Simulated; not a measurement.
# Cl8Ag2Au2, a composed functional: a self-consistent calculation at fixed positions

Program: an electronic-structure code (development build), plane waves with its own PAW datasets. The cell is strained, with displaced atoms. It was generated, and needn't be a real material.

## Input

Lengths are in Å, energies in eV and positions fractional. Keys for the starting density, mixing and convergence are left out.

```yaml
crystal:
  lattice:
    - [-0.008085, 4.029029, -0.002366]
    - [3.085955, -2.023752, 5.597872]
    - [9.89079, 1.997682, -5.44134]
  atoms:
    - { symbol: Cl, position: [0.327036, 0.140606, 0.151555] }
    - { symbol: Cl, position: [0.822606, 0.370336, 0.350226] }
    - { symbol: Cl, position: [0.717454, 0.875318, 0.848282] }
    - { symbol: Cl, position: [0.169079, 0.619979, 0.648608] }
    - { symbol: Cl, position: [0.217194, 0.314869, 0.914361] }
    - { symbol: Cl, position: [0.344307, 0.180111, 0.589838] }
    - { symbol: Cl, position: [0.772746, 0.680485, 0.094716] }
    - { symbol: Cl, position: [0.691088, 0.829588, 0.416941] }
    - { symbol: Ag, position: [0.727081, 0.246627, 0.75046] }
    - { symbol: Ag, position: [0.253717, 0.737465, 0.24168] }
    - { symbol: Au, position: [0.999145, 0.014016, 0.001601] }
    - { symbol: Au, position: [0.517676, 0.4908, 0.509391] }
kpoints:
  mp_grid: { grid: [5, 3, 2], shift: [0.0, 0.0, 0.5] }
magnetization:
  spin_polarized: false
scf:
  occupations: { method: cold, width: 0.1001 }
  lower_state_search: "off"
hamiltonian:
  pseudopotentials: { kind: paw }
  xc: { exchange: pbe, correlation: none }
total_charge: -2
basis:
  ecutwfc: 420
```

## Result

- Free energy: -49556.1424 eV per cell, -4129.6785 eV per atom (its zero depends on the PAW datasets)
- Energy extrapolated to zero smearing: -49556.1373 eV per cell
- Valence electrons: 134
- k-points at the start of the run: 15
- Spin: not polarised

Electrons near each atom are the smooth valence density's integral over a sphere (radii in Å: Cl 1.28, Ag 1.40, Au 1.40). The spheres may overlap, only waves up to 11 Å⁻¹ are summed, and the values aren't ionic charges.

| Atom | Electrons |
|---|---|
| Cl 1 | 6.31 |
| Cl 2 | 6.34 |
| Cl 3 | 6.34 |
| Cl 4 | 6.35 |
| Cl 5 | 6.45 |
| Cl 6 | 6.44 |
| Cl 7 | 6.32 |
| Cl 8 | 6.27 |
| Ag 9 | 17.95 |
| Ag 10 | 17.93 |
| Au 11 | 18.24 |
| Au 12 | 18.24 |

Long-wave Fourier components of the smooth valence density, as its integral over the cell times exp(-iG·r), in electrons:

| h k l | d, Å | Re | Im |
|---|---|---|---|
| 0 0 1 | 11.292 | 0.70 | 0.79 |
| 0 1 0 | 6.389 | -0.92 | -3.37 |
| 0 0 2 | 5.646 | 2.14 | -4.39 |
| 0 1 1 | 5.562 | 63.5 | 0.84 |
| 0 1 -1 | 5.559 | 2.48 | -0.82 |
| 0 1 2 | 4.232 | 2.86 | 0.51 |
| 0 1 -2 | 4.229 | -0.39 | -4.47 |
| 1 -1 0 | 3.793 | 6.73 | -1.97 |
| 1 -1 1 | 3.789 | 4.54 | 4.68 |
| 1 0 0 | 3.787 | -3.74 | 2.49 |
| 1 0 1 | 3.783 | 7.51 | -4.51 |
| 0 0 3 | 3.764 | -2.93 | 1.93 |
| 1 -1 -1 | 3.429 | 11.6 | 2.83 |
| 1 0 -1 | 3.424 | 45.8 | -0.51 |

This state isn't known to be the ground state.
